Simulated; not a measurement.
# AsC2SH5, a composed functional: a self-consistent calculation at fixed positions

Program: an electronic-structure code (development build), plane waves with its own PAW datasets. The system is an isolated atom, molecule or cluster in a periodic box.

## Input

Lengths are in Å, energies in eV and positions fractional. Keys for the starting density, mixing and convergence are left out.

```yaml
crystal:
  lattice:
    - [13.337068, 0.0, 0.0]
    - [0.0, 11.998157, 0.0]
    - [0.0, 0.0, 11.08819]
  atoms:
    - { symbol: As, position: [0.455850496, 0.539865431, 0.5695523] }
    - { symbol: C, position: [0.375356922, 0.585487335, 0.467198144] }
    - { symbol: C, position: [0.561643594, 0.430248887, 0.52720911] }
    - { symbol: S, position: [0.6684986, 0.448081123, 0.622653348] }
    - { symbol: H, position: [0.384047464, 0.560314904, 0.377346652] }
    - { symbol: H, position: [0.313718969, 0.651272172, 0.493255872] }
    - { symbol: H, position: [0.532822647, 0.348727828, 0.541963673] }
    - { symbol: H, position: [0.579487202, 0.442462697, 0.433536809] }
    - { symbol: H, position: [0.686281031, 0.55844209, 0.602023759] }
kpoints:
  mp_grid: { grid: [1, 1, 1], shift: [0.0, 0.0, 0.0] }
magnetization:
  spin_polarized: false
scf:
  occupations: { method: fermi_dirac }
  lower_state_search: "off"
hamiltonian:
  pseudopotentials: { kind: paw }
  xc: { exchange: rpw86, correlation: pbe }
basis:
  ecutwfc: 420
```

## Result

- Free energy: -6392.4825 eV per cell, -710.2758 eV per atom (its zero depends on the PAW datasets)
- Energy extrapolated to zero smearing: -6392.4825 eV per cell
- Valence electrons: 34
- k-points at the start of the run: 1
- Spin: not polarised

Electrons near each atom are the smooth valence density's integral over a sphere (radii in Å: As 1.40, C 1.06, S 1.32, H 0.66). The spheres may overlap, only waves up to 11 Å⁻¹ are summed, and the values aren't ionic charges.

| Atom | Electrons |
|---|---|
| As 1 | 14.72 |
| C 2 | 4.41 |
| C 3 | 4.43 |
| S 4 | 5.65 |
| H 5 | 0.92 |
| H 6 | 0.76 |
| H 7 | 0.90 |
| H 8 | 0.90 |
| H 9 | 0.75 |

Long-wave Fourier components of the smooth valence density, as its integral over the cell times exp(-iG·r), in electrons:

| h k l | d, Å | Re | Im |
|---|---|---|---|
| 1 0 0 | 13.337 | -26.5 | -0.24 |
| 0 1 0 | 11.998 | -30.2 | 2.47 |
| 0 0 1 | 11.088 | -28.9 | 9.76 |
| 1 1 0 | 8.920 | 29.2 | -2.15 |
| 1 -1 0 | 8.920 | 18.3 | 2.19 |
| 1 0 1 | 8.526 | 19.6 | -6.02 |
| 1 0 -1 | 8.526 | 26.2 | 8.72 |
| 0 1 1 | 8.143 | 26.1 | -11.5 |
| 0 1 -1 | 8.143 | 25.0 | 6.56 |
| 1 1 1 | 6.950 | -22.1 | 8.65 |
| 1 1 -1 | 6.950 | -28.1 | -6.75 |
| 1 -1 1 | 6.950 | -13.2 | 3.00 |
| 1 -1 -1 | 6.950 | -18.5 | -8.92 |
| 2 0 0 | 6.668 | 11.7 | 3.79 |

This state isn't known to be the ground state.
